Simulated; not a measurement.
# Hf, r2SCAN: a self-consistent calculation at fixed positions

Program: an electronic-structure code (development build), plane waves with its own PAW datasets. The system is an isolated atom, molecule or cluster in a periodic box.

## Input

Lengths are in Å, energies in eV and positions fractional. Keys for the starting density, mixing and convergence are left out.

```yaml
crystal:
  lattice:
    - [7.430673, 0.0, 0.0]
    - [0.0, 7.76749, 0.0]
    - [0.0, 0.0, 7.575811]
  atoms:
    - { symbol: Hf, position: [0.5, 0.5, 0.5], spin: 2.0 }
kpoints:
  mp_grid: { grid: [1, 1, 1], shift: [0.0, 0.0, 0.0] }
magnetization:
  spin_polarized: true
scf:
  occupations: { method: fermi_dirac, width: 0.0212 }
hamiltonian:
  pseudopotentials: { kind: paw }
  xc: r2scan
basis:
  ecutwfc: 500
```

## Result

- Free energy: -15726.9536 eV per cell, -15726.9536 eV per atom (its zero depends on the PAW datasets)
- Energy extrapolated to zero smearing: -15726.9536 eV per cell
- Valence electrons: 26
- k-points at the start of the run: 1
- Spin: collinear
- Total spin moment of the cell: about 2.0 μB

Electrons near each atom are the smooth valence density's integral over a sphere (radii in Å: Hf 1.40). The spheres may overlap, only waves up to 11 Å⁻¹ are summed, and the values aren't ionic charges. The spin moments are the program's own, from other spheres that don't overlap.

| Atom | Electrons | Spin moment, μB |
|---|---|---|
| Hf 1 | 23.66 | 2.01 |

Long-wave Fourier components of the smooth valence density, as its integral over the cell times exp(-iG·r), in electrons:

| h k l | d, Å | Re | Im |
|---|---|---|---|
| 0 1 0 | 7.768 | -24.0 | 0.00 |
| 0 0 1 | 7.576 | -23.9 | 0.00 |
| 1 0 0 | 7.431 | -23.8 | 0.00 |
| 0 1 1 | 5.423 | 22.3 | 0.00 |
| 0 1 -1 | 5.423 | 22.3 | 0.00 |
| 1 1 0 | 5.369 | 22.2 | 0.00 |
| 1 -1 0 | 5.369 | 22.2 | 0.00 |
| 1 0 1 | 5.305 | 22.2 | 0.00 |
| 1 0 -1 | 5.305 | 22.2 | 0.00 |
| 1 1 1 | 4.381 | -20.8 | 0.00 |
| 1 1 -1 | 4.381 | -20.8 | 0.00 |
| 1 -1 1 | 4.381 | -20.8 | 0.00 |
| 1 -1 -1 | 4.381 | -20.8 | 0.00 |
| 0 2 0 | 3.884 | 20.0 | 0.00 |

This state isn't known to be the ground state.
